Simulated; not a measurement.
# La2Rh2Ge2, a composed functional: a self-consistent calculation at fixed positions

Program: an electronic-structure code (development build), plane waves with its own PAW datasets. The cell is a known structure type with other elements put in, at an estimated volume. It was generated, and needn't be a real material.

## Input

Lengths are in Å, energies in eV and positions fractional. Keys for the starting density, mixing and convergence are left out.

```yaml
crystal:
  lattice:
    - [4.327226, 0.0, 0.0]
    - [-2.163613, 3.747492, 0.0]
    - [0.0, 0.0, 7.914013]
  atoms:
    - { symbol: La, position: [0.0, 0.0, 0.0096] }
    - { symbol: La, position: [0.0, 0.0, 0.5096] }
    - { symbol: Rh, position: [0.3333, 0.6667, 0.25] }
    - { symbol: Rh, position: [0.6666, 0.3333, 0.75] }
    - { symbol: Ge, position: [0.3333, 0.6667, 0.7773] }
    - { symbol: Ge, position: [0.6666, 0.3333, 0.2773] }
kpoints:
  mp_grid: { grid: [5, 5, 3], shift: [0.0, 0.0, 0.0] }
magnetization:
  spin_polarized: false
scf:
  occupations: { method: fermi_dirac }
  lower_state_search: "off"
hamiltonian:
  pseudopotentials: { kind: paw }
  xc:
    exchange: { pbe: { weight: 1.0, kappa: 0.578, mu: 0.1742 } }
    correlation: lda
basis:
  ecutwfc: 420
```

## Result

- Free energy: -33977.0379 eV per cell, -5662.8397 eV per atom (its zero depends on the PAW datasets)
- Energy extrapolated to zero smearing: -33976.9269 eV per cell
- Valence electrons: 84
- k-points at the start of the run: 24
- Spin: not polarised

Electrons near each atom are the smooth valence density's integral over a sphere (radii in Å: La 1.40, Rh 1.40, Ge 1.40). The spheres may overlap, only waves up to 11 Å⁻¹ are summed, and the values aren't ionic charges.

| Atom | Electrons |
|---|---|
| La 1 | 8.31 |
| La 2 | 8.31 |
| Rh 3 | 16.43 |
| Rh 4 | 16.43 |
| Ge 5 | 13.22 |
| Ge 6 | 13.22 |

Long-wave Fourier components of the smooth valence density, as the integral over the cell of the density times exp(-iG·r), in electrons:

| h k l | d, Å | Re | Im |
|---|---|---|---|
| 0 0 2 | 3.957 | -35.2 | 6.08 |
| 0 1 0 | 3.748 | -12.4 | 0.00 |
| 1 0 0 | 3.748 | -12.4 | -0.01 |
| 1 -1 0 | 3.748 | -12.4 | -0.01 |
| 0 1 1 | 3.387 | 2.78 | 3.09 |
| 0 1 -1 | 3.387 | -2.78 | 3.09 |
| 1 0 1 | 3.387 | -2.78 | -3.09 |
| 1 0 -1 | 3.387 | 2.79 | -3.09 |
| 1 -1 1 | 3.387 | 2.78 | 3.09 |
| 1 -1 -1 | 3.387 | -2.79 | 3.09 |
| 0 1 2 | 2.721 | 25.1 | -3.90 |
| 0 1 -2 | 2.721 | 25.1 | 3.90 |
| 1 0 2 | 2.721 | 25.1 | -3.90 |
| 1 0 -2 | 2.721 | 25.1 | 3.91 |

This state isn't known to be the ground state.
